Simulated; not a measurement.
# Er2In2S4O2, a composed functional: a self-consistent calculation at fixed positions

Program: an electronic-structure code (development build), plane waves with its own PAW datasets. The cell is a known structure type with other elements put in, at an estimated volume. It was generated, and needn't be a real material.

## Input

Lengths are in Å, energies in eV and positions fractional. Keys for the starting density, mixing and convergence are left out.

```yaml
crystal:
  lattice:
    - [3.876874, 0.0, 0.0]
    - [0.0, 3.881919, 0.0]
    - [0.0, 0.0, 12.340279]
  atoms:
    - { symbol: Er, position: [0.25, 0.25, 0.09587] }
    - { symbol: Er, position: [0.75, 0.75, 0.90413] }
    - { symbol: In, position: [0.25, 0.25, 0.6086] }
    - { symbol: In, position: [0.75, 0.75, 0.3914] }
    - { symbol: S, position: [0.25, 0.25, 0.4125] }
    - { symbol: S, position: [0.75, 0.75, 0.5875] }
    - { symbol: S, position: [0.25, 0.25, 0.7944] }
    - { symbol: S, position: [0.75, 0.75, 0.2056] }
    - { symbol: O, position: [0.75, 0.25, 0.0] }
    - { symbol: O, position: [0.25, 0.75, 0.0] }
kpoints:
  mp_grid: { grid: [5, 5, 2], shift: [0.5, 0.0, 0.5] }
magnetization:
  spin_polarized: false
scf:
  occupations: { method: gaussian, width: 0.0942 }
  lower_state_search: "off"
hamiltonian:
  pseudopotentials: { kind: paw }
  xc: { exchange: { rpbe: 0.86, b88: 0.14 }, correlation: pbe }
basis:
  ecutwfc: 420
```

## Result

- Free energy: -40186.5415 eV per cell, -4018.6542 eV per atom (its zero depends on the PAW datasets)
- Energy extrapolated to zero smearing: -40186.4386 eV per cell
- Valence electrons: 106
- k-points at the start of the run: 9
- Spin: not polarised

Electrons near each atom are the smooth valence density's integral over a sphere (radii in Å: Er 1.40, In 1.40, S 1.32, O 0.95). The spheres may overlap, only waves up to 11 Å⁻¹ are summed, and the values aren't ionic charges.

| Atom | Electrons |
|---|---|
| Er 1 | 20.01 |
| Er 2 | 20.01 |
| In 3 | 11.57 |
| In 4 | 11.57 |
| S 5 | 5.43 |
| S 6 | 5.43 |
| S 7 | 5.42 |
| S 8 | 5.42 |
| O 9 | 5.68 |
| O 10 | 5.68 |

Long-wave Fourier components of the smooth valence density, as its integral over the cell times exp(-iG·r), in electrons:

| h k l | d, Å | Re | Im |
|---|---|---|---|
| 0 0 1 | 12.340 | 21.0 | 0.00 |
| 0 0 2 | 6.170 | 25.8 | 0.00 |
| 0 0 3 | 4.113 | 5.74 | 0.00 |
| 0 1 1 | 3.703 | -4.14 | 0.00 |
| 0 1 -1 | 3.703 | 4.14 | 0.00 |
| 1 0 1 | 3.699 | -4.14 | 0.00 |
| 1 0 -1 | 3.699 | 4.14 | 0.00 |
| 0 1 2 | 3.286 | -35.8 | 0.00 |
| 0 1 -2 | 3.286 | 35.8 | 0.00 |
| 1 0 2 | 3.283 | -35.7 | 0.00 |
| 1 0 -2 | 3.283 | 35.7 | 0.00 |
| 0 0 4 | 3.085 | -27.4 | 0.00 |
| 0 1 3 | 2.823 | -22.5 | 0.00 |
| 0 1 -3 | 2.823 | 22.5 | 0.00 |

This state isn't known to be the ground state.
